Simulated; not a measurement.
# KBiCs2Cl6, PBE: a self-consistent calculation at fixed positions

Program: an electronic-structure code (development build), plane waves with its own PAW datasets. The cell is a known structure type with other elements put in, at an estimated volume. It was generated, and needn't be a real material.

## Input

Lengths are in Å, energies in eV and positions fractional. Keys for the starting density, mixing and convergence are left out.

```yaml
crystal:
  lattice:
    - [0.0, 5.558755, 5.558755]
    - [5.558755, 0.0, 5.558755]
    - [5.558755, 5.558755, 0.0]
  atoms:
    - { symbol: K, position: [0.0, 0.0, 0.0] }
    - { symbol: Bi, position: [0.5, 0.5, 0.5] }
    - { symbol: Cs, position: [0.25, 0.25, 0.25] }
    - { symbol: Cs, position: [0.75, 0.75, 0.75] }
    - { symbol: Cl, position: [0.7477, 0.2523, 0.2523] }
    - { symbol: Cl, position: [0.2523, 0.7477, 0.2523] }
    - { symbol: Cl, position: [0.2523, 0.7477, 0.7477] }
    - { symbol: Cl, position: [0.7477, 0.2523, 0.7477] }
    - { symbol: Cl, position: [0.2523, 0.2523, 0.7477] }
    - { symbol: Cl, position: [0.7477, 0.7477, 0.2523] }
kpoints:
  mp_grid: { grid: [3, 3, 3], shift: [0.0, 0.0, 0.0] }
magnetization:
  spin_polarized: false
scf:
  occupations: { method: gaussian, width: 0.0131 }
  lower_state_search: "off"
hamiltonian:
  pseudopotentials: { kind: paw }
  xc: pbe
basis:
  ecutwfc: 420
```

## Result

- Free energy: -31768.9672 eV per cell, -3176.8967 eV per atom (its zero depends on the PAW datasets)
- Energy extrapolated to zero smearing: -31768.9672 eV per cell
- Valence electrons: 84
- k-points at the start of the run: 4
- Spin: not polarised

Electrons near each atom are the smooth valence density's integral over a sphere (radii in Å: K 1.40, Bi 1.40, Cs 1.40, Cl 1.28). The spheres may overlap, only waves up to 11 Å⁻¹ are summed, and the values aren't ionic charges.

| Atom | Electrons |
|---|---|
| K 1 | 7.97 |
| Bi 2 | 12.52 |
| Cs 3 | 6.67 |
| Cs 4 | 6.67 |
| Cl 5 | 6.21 |
| Cl 6 | 6.21 |
| Cl 7 | 6.21 |
| Cl 8 | 6.21 |
| Cl 9 | 6.21 |
| Cl 10 | 6.21 |

Long-wave Fourier components of the smooth valence density, as its integral over the cell times exp(-iG·r), in electrons:

| h k l | d, Å | Re | Im |
|---|---|---|---|
| 0 0 1 | 6.419 | -5.38 | 0.00 |
| 0 1 0 | 6.419 | -5.38 | 0.00 |
| 1 0 0 | 6.419 | -5.38 | 0.00 |
| 1 1 1 | 6.419 | -5.38 | 0.00 |
| 0 1 1 | 5.559 | 18.3 | 0.00 |
| 1 0 1 | 5.559 | 18.3 | 0.00 |
| 1 1 0 | 5.559 | 18.3 | 0.00 |
| 0 1 -1 | 3.931 | 15.5 | 0.00 |
| 1 0 -1 | 3.931 | 15.5 | 0.00 |
| 1 1 2 | 3.931 | 15.5 | 0.00 |
| 1 2 1 | 3.931 | 15.5 | 0.00 |
| 1 -1 0 | 3.931 | 15.5 | 0.00 |
| 2 1 1 | 3.931 | 15.5 | 0.00 |
| 0 1 2 | 3.352 | -2.99 | 0.00 |

This state isn't known to be the ground state.
